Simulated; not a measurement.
# Ba2Sb4, HSE06: a self-consistent calculation at fixed positions

Program: an electronic-structure code (development build), plane waves with its own PAW datasets. The cell is strained, with displaced atoms. It was generated, and needn't be a real material.

## Input

Lengths are in Å, energies in eV and positions fractional. Keys for the starting density, mixing and convergence are left out.

```yaml
crystal:
  lattice:
    - [5.154846, -0.012636, -0.020045]
    - [-0.010634, 4.324478, 0.004936]
    - [-1.916926, 0.015079, 9.25268]
  atoms:
    - { symbol: Ba, position: [0.418977, 0.238158, 0.295097] }
    - { symbol: Ba, position: [0.599224, 0.726731, 0.727965] }
    - { symbol: Sb, position: [0.818565, 0.243952, 0.021192] }
    - { symbol: Sb, position: [0.175232, 0.754769, 0.981241] }
    - { symbol: Sb, position: [0.032108, 0.255016, 0.608154] }
    - { symbol: Sb, position: [0.963262, 0.742074, 0.396375] }
kpoints:
  mp_grid: { grid: [3, 3, 1], shift: [0, 0, 0] }
magnetization:
  spin_polarized: false
scf:
  occupations: { method: gaussian, width: 0.0737 }
hamiltonian:
  pseudopotentials: { kind: paw }
  xc: hse06
basis:
  ecutwfc: 420
```

## Result

The hybrid ran on the mesh above. Its free energy and density were then corrected to a 4×4×2 mesh, by adding the change that a PBE run showed between the two meshes.

- Free energy: -37868.4572 eV per cell, -6311.4095 eV per atom (its zero depends on the PAW datasets)
- Valence electrons: 80
- k-points at the start of the run: 5
- Spin: not polarised

Electrons near each atom are the smooth valence density's integral over a sphere (radii in Å: Ba 1.40, Sb 1.40). The spheres may overlap, only waves up to 11 Å⁻¹ are summed, and the values aren't ionic charges.

| Atom | Electrons |
|---|---|
| Ba 1 | 7.37 |
| Ba 2 | 7.38 |
| Sb 3 | 13.08 |
| Sb 4 | 13.08 |
| Sb 5 | 13.12 |
| Sb 6 | 13.13 |

Long-wave Fourier components of the smooth valence density, as the integral over the cell of the density times exp(-iG·r), in electrons:

| h k l | d, Å | Re | Im |
|---|---|---|---|
| 0 0 1 | 9.245 | 2.16 | 0.36 |
| 1 0 0 | 5.044 | 23.3 | 1.19 |
| 1 0 -1 | 4.871 | -5.08 | -0.29 |
| 0 0 2 | 4.623 | 17.1 | 1.10 |
| 0 1 0 | 4.324 | -0.55 | -0.04 |
| 1 0 1 | 4.087 | -5.65 | 0.62 |
| 0 1 1 | 3.921 | 2.36 | -0.44 |
| 0 1 -1 | 3.914 | 0.45 | 1.56 |
| 1 0 -2 | 3.824 | 18.8 | 1.02 |
| 1 -1 0 | 3.290 | -9.26 | -0.98 |
| 1 1 0 | 3.276 | 8.71 | 0.08 |
| 1 -1 -1 | 3.243 | -3.67 | -0.74 |
| 1 1 -1 | 3.225 | 5.09 | -0.43 |
| 0 1 2 | 3.162 | -19.1 | 0.28 |

This state isn't known to be the ground state.
